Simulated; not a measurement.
# Rb2I6Pt, BLYP: a self-consistent calculation at fixed positions

Program: an electronic-structure code (development build), plane waves with its own PAW datasets. The cell is strained, with displaced atoms. It was generated, and needn't be a real material.

## Input

Lengths are in Å, energies in eV and positions fractional. Keys for the starting density, mixing and convergence are left out.

```yaml
crystal:
  lattice:
    - [-0.019312, 5.757301, 5.729298]
    - [5.685982, -0.005761, 5.715748]
    - [5.693068, 5.750837, -0.012847]
  atoms:
    - { symbol: Rb, position: [0.254408, 0.244977, 0.25511] }
    - { symbol: Rb, position: [0.7495, 0.745228, 0.747978] }
    - { symbol: I, position: [0.253994, 0.231483, 0.756243] }
    - { symbol: I, position: [0.744744, 0.764301, 0.251202] }
    - { symbol: I, position: [0.755491, 0.253223, 0.233472] }
    - { symbol: I, position: [0.237426, 0.764798, 0.757414] }
    - { symbol: I, position: [0.250088, 0.766996, 0.223747] }
    - { symbol: I, position: [0.761678, 0.245181, 0.761009] }
    - { symbol: Pt, position: [0.001725, 0.987691, 0.011239] }
kpoints:
  mp_grid: { grid: [3, 3, 3], shift: [0.0, 0.5, 0.0] }
magnetization:
  spin_polarized: false
scf:
  occupations: { method: fermi_dirac, width: 0.0154 }
  lower_state_search: "off"
hamiltonian:
  pseudopotentials: { kind: paw }
  xc: blyp
basis:
  ecutwfc: 420
```

## Result

- Free energy: -64299.7285 eV per cell, -7144.4143 eV per atom (its zero depends on the PAW datasets)
- Energy extrapolated to zero smearing: -64299.7285 eV per cell
- Valence electrons: 138
- k-points at the start of the run: 14
- Spin: not polarised

Electrons near each atom are the smooth valence density's integral over a sphere (radii in Å: Rb 1.40, I 1.40, Pt 1.40). The spheres may overlap, only waves up to 11 Å⁻¹ are summed, and the values aren't ionic charges.

| Atom | Electrons |
|---|---|
| Rb 1 | 7.42 |
| Rb 2 | 7.42 |
| I 3 | 15.06 |
| I 4 | 15.07 |
| I 5 | 15.07 |
| I 6 | 15.08 |
| I 7 | 15.10 |
| I 8 | 15.07 |
| Pt 9 | 16.83 |

Long-wave Fourier components of the smooth valence density, as the integral over the cell of the density times exp(-iG·r), in electrons:

| h k l | d, Å | Re | Im |
|---|---|---|---|
| 1 0 0 | 6.630 | 17.7 | -0.16 |
| 0 0 1 | 6.620 | 21.9 | -0.87 |
| 0 1 0 | 6.609 | 22.2 | 1.09 |
| 1 1 1 | 6.600 | 22.5 | -0.15 |
| 1 0 1 | 5.757 | 30.7 | -0.36 |
| 1 1 0 | 5.729 | 30.4 | -2.89 |
| 0 1 1 | 5.699 | 30.5 | 0.60 |
| 2 1 1 | 4.061 | -0.48 | 1.83 |
| 0 1 -1 | 4.061 | -0.24 | 1.54 |
| 1 -1 0 | 4.054 | -0.68 | -3.90 |
| 1 0 -1 | 4.050 | -0.67 | -1.85 |
| 1 1 2 | 4.046 | -0.06 | -2.82 |
| 1 2 1 | 4.031 | -0.33 | 1.19 |
| 2 0 1 | 3.470 | 7.60 | -0.91 |

This state isn't known to be the ground state.
